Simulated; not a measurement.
# Fe2Br6Cs2, a composed functional: a self-consistent calculation at fixed positions

Program: an electronic-structure code (development build), plane waves with its own PAW datasets. The cell is a known structure type with other elements put in, at an estimated volume. It was generated, and needn't be a real material.

## Input

Lengths are in Å, energies in eV and positions fractional. Keys for the starting density, mixing and convergence are left out.

```yaml
crystal:
  lattice:
    - [3.76024955, 6.51294243, 0.0]
    - [-3.76024955, 6.51294243, 0.0]
    - [0.0, 0.0, 6.31682204]
  atoms:
    - { symbol: Fe, position: [0.0, 0.0, 0.0] }
    - { symbol: Fe, position: [0.0, 0.0, 0.5] }
    - { symbol: Br, position: [0.165, 0.165, 0.25] }
    - { symbol: Br, position: [0.835, 0.33, 0.75] }
    - { symbol: Br, position: [0.67, 0.165, 0.25] }
    - { symbol: Br, position: [0.835, 0.835, 0.75] }
    - { symbol: Br, position: [0.165, 0.67, 0.25] }
    - { symbol: Br, position: [0.33, 0.835, 0.75] }
    - { symbol: Cs, position: [0.3333, 0.3334, 0.75] }
    - { symbol: Cs, position: [0.6666, 0.6667, 0.25] }
kpoints:
  mp_grid: { grid: [3, 3, 3], shift: [0.0, 0.0, 0.0] }
magnetization:
  spin_polarized: false
scf:
  occupations: { method: fermi_dirac, width: 0.0704 }
  lower_state_search: "off"
hamiltonian:
  pseudopotentials: { kind: paw }
  xc: { exchange: { pbe: 0.12, slater: 0.88 }, correlation: lyp }
basis:
  ecutwfc: 420
```

## Result

- Free energy: -35759.0090 eV per cell, -3575.9009 eV per atom (its zero depends on the PAW datasets)
- Energy extrapolated to zero smearing: -35758.8882 eV per cell
- Valence electrons: 92
- k-points at the start of the run: 8
- Spin: not polarised

Electrons near each atom are the smooth valence density's integral over a sphere (radii in Å: Fe 1.40, Br 1.40, Cs 1.40). The spheres may overlap, only waves up to 11 Å⁻¹ are summed, and the values aren't ionic charges.

| Atom | Electrons |
|---|---|
| Fe 1 | 15.18 |
| Fe 2 | 15.18 |
| Br 3 | 5.99 |
| Br 4 | 5.99 |
| Br 5 | 5.99 |
| Br 6 | 5.99 |
| Br 7 | 5.99 |
| Br 8 | 5.99 |
| Cs 9 | 6.64 |
| Cs 10 | 6.64 |

Long-wave Fourier components of the smooth valence density, as its integral over the cell times exp(-iG·r), in electrons:

| h k l | d, Å | Re | Im |
|---|---|---|---|
| 0 1 0 | 6.513 | 28.8 | 0.00 |
| 1 0 0 | 6.513 | 28.8 | 0.00 |
| 1 1 0 | 6.513 | 28.8 | 0.00 |
| 0 1 1 | 4.534 | 1.19 | 0.00 |
| 0 1 -1 | 4.534 | -1.19 | 0.00 |
| 1 0 1 | 4.534 | 1.19 | 0.00 |
| 1 0 -1 | 4.534 | -1.19 | 0.00 |
| 1 1 1 | 4.534 | -1.19 | 0.00 |
| 1 1 -1 | 4.534 | 1.19 | 0.00 |
| 1 -1 0 | 3.760 | 25.8 | 0.01 |
| 1 2 0 | 3.760 | 25.8 | 0.00 |
| 2 1 0 | 3.760 | 25.8 | 0.00 |
| 0 2 0 | 3.256 | 10.5 | 0.00 |
| 2 0 0 | 3.256 | 10.5 | 0.00 |

This state isn't known to be the ground state.
